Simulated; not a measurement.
# In4As4Ca2, PBE: a self-consistent calculation at fixed positions

Program: an electronic-structure code (development build), plane waves with its own PAW datasets. The cell is strained, with displaced atoms. It was generated, and needn't be a real material.

## Input

Lengths are in Å, energies in eV and positions fractional. Keys for the starting density, mixing and convergence are left out.

```yaml
crystal:
  lattice:
    - [4.112107, 0.025688, 0.016677]
    - [-2.033807, 3.548454, -0.019603]
    - [0.071265, -0.05558, 17.53105]
  atoms:
    - { symbol: In, position: [0.343136, 0.666229, 0.157484] }
    - { symbol: In, position: [0.664764, 0.29915, 0.684827] }
    - { symbol: In, position: [0.304191, 0.614194, 0.335747] }
    - { symbol: In, position: [0.627133, 0.380237, 0.821868] }
    - { symbol: As, position: [0.314357, 0.668627, 0.605839] }
    - { symbol: As, position: [0.603718, 0.277902, 0.100802] }
    - { symbol: As, position: [0.360231, 0.711148, 0.889857] }
    - { symbol: As, position: [0.663155, 0.360352, 0.417274] }
    - { symbol: Ca, position: [0.052894, 0.073037, 0.012083] }
    - { symbol: Ca, position: [0.047288, 0.078016, 0.508098] }
kpoints:
  mp_grid: { grid: [5, 5, 1], shift: [0.0, 0.5, 0.5] }
magnetization:
  spin_polarized: false
scf:
  occupations: { method: fermi_dirac }
  lower_state_search: "off"
hamiltonian:
  pseudopotentials: { kind: paw }
  xc: pbe
basis:
  ecutwfc: 420
```

## Result

- Free energy: -45452.8974 eV per cell, -4545.2897 eV per atom (its zero depends on the PAW datasets)
- Energy extrapolated to zero smearing: -45452.8918 eV per cell
- Valence electrons: 132
- k-points at the start of the run: 13
- Spin: not polarised

Electrons near each atom are the smooth valence density's integral over a sphere (radii in Å: In 1.40, As 1.40, Ca 1.40). The spheres may overlap, only waves up to 11 Å⁻¹ are summed, and the values aren't ionic charges.

| Atom | Electrons |
|---|---|
| In 1 | 11.61 |
| In 2 | 11.60 |
| In 3 | 11.39 |
| In 4 | 11.69 |
| As 5 | 14.17 |
| As 6 | 14.43 |
| As 7 | 14.19 |
| As 8 | 14.18 |
| Ca 9 | 8.56 |
| Ca 10 | 8.57 |

Long-wave Fourier components of the smooth valence density, as its integral over the cell times exp(-iG·r), in electrons:

| h k l | d, Å | Re | Im |
|---|---|---|---|
| 0 0 1 | 17.530 | -0.27 | 3.81 |
| 0 0 2 | 8.765 | 9.46 | -3.16 |
| 0 0 3 | 5.843 | -5.76 | -11.0 |
| 0 0 4 | 4.383 | -39.2 | -1.88 |
| 1 0 0 | 3.580 | -32.5 | -8.28 |
| 0 1 0 | 3.561 | -25.8 | -5.87 |
| 1 -1 0 | 3.542 | -22.3 | 0.01 |
| 1 0 1 | 3.511 | -11.0 | -3.82 |
| 0 0 5 | 3.506 | -4.10 | -5.12 |
| 1 0 -1 | 3.505 | -1.54 | 0.65 |
| 0 1 -1 | 3.494 | 6.12 | 0.69 |
| 0 1 1 | 3.485 | 6.13 | 1.78 |
| 1 -1 1 | 3.478 | 5.59 | -3.23 |
| 1 -1 -1 | 3.465 | -3.31 | 2.57 |

This state isn't known to be the ground state.
